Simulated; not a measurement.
# VOs, HSE06: a self-consistent calculation at fixed positions

Program: an electronic-structure code (development build), plane waves with its own PAW datasets. The cell is a known structure type with other elements put in, at an estimated volume. It was generated, and needn't be a real material.

## Input

Lengths are in Å, energies in eV and positions fractional. Keys for the starting density, mixing and convergence are left out.

```yaml
crystal:
  lattice:
    - [3.168017, 0.0, 0.0]
    - [0.0, 3.168017, 0.0]
    - [0.0, 0.0, 3.168017]
  atoms:
    - { symbol: V, position: [0.5, 0.5, 0.5], spin: 2.0 }
    - { symbol: Os, position: [0.0, 0.0, 0.0], spin: 2.0 }
kpoints:
  mp_grid: { grid: [6, 6, 6], shift: [0, 0, 0] }
magnetization:
  spin_polarized: true
scf:
  occupations: { method: fermi_dirac, width: 0.0448 }
hamiltonian:
  pseudopotentials: { kind: paw }
  xc: hse06
basis:
  ecutwfc: 420
```

## Result

- Free energy: -14297.1002 eV per cell, -7148.5501 eV per atom (its zero depends on the PAW datasets)
- Energy extrapolated to zero smearing: -14297.0974 eV per cell
- Valence electrons: 29
- k-points at the start of the run: 20
- Spin: collinear
- Total spin moment of the cell: about 1.0 μB

Electrons near each atom are the smooth valence density's integral over a sphere (radii in Å: V 1.40, Os 1.40). The spheres may overlap, only waves up to 11 Å⁻¹ are summed, and the values aren't ionic charges. The spin moments are the program's own, from other spheres that don't overlap.

| Atom | Electrons | Spin moment, μB |
|---|---|---|
| V 1 | 12.15 | 1.53 |
| Os 2 | 14.69 | -0.56 |

Long-wave Fourier components of the smooth valence density, as its integral over the cell times exp(-iG·r), in electrons:

| h k l | d, Å | Re | Im |
|---|---|---|---|
| 0 0 1 | 3.168 | 0.96 | 0.00 |
| 0 1 0 | 3.168 | 0.96 | 0.00 |
| 1 0 0 | 3.168 | 0.96 | 0.00 |
| 0 1 1 | 2.240 | 12.5 | 0.00 |
| 0 1 -1 | 2.240 | 12.5 | 0.00 |
| 1 0 1 | 2.240 | 12.5 | 0.00 |
| 1 0 -1 | 2.240 | 12.5 | 0.00 |
| 1 1 0 | 2.240 | 12.5 | 0.00 |
| 1 -1 0 | 2.240 | 12.5 | 0.00 |
| 1 1 1 | 1.829 | -0.87 | 0.00 |
| 1 1 -1 | 1.829 | -0.87 | 0.00 |
| 1 -1 1 | 1.829 | -0.87 | 0.00 |
| 1 -1 -1 | 1.829 | -0.87 | 0.00 |
| 0 0 2 | 1.584 | 6.97 | 0.00 |

This state isn't known to be the ground state.
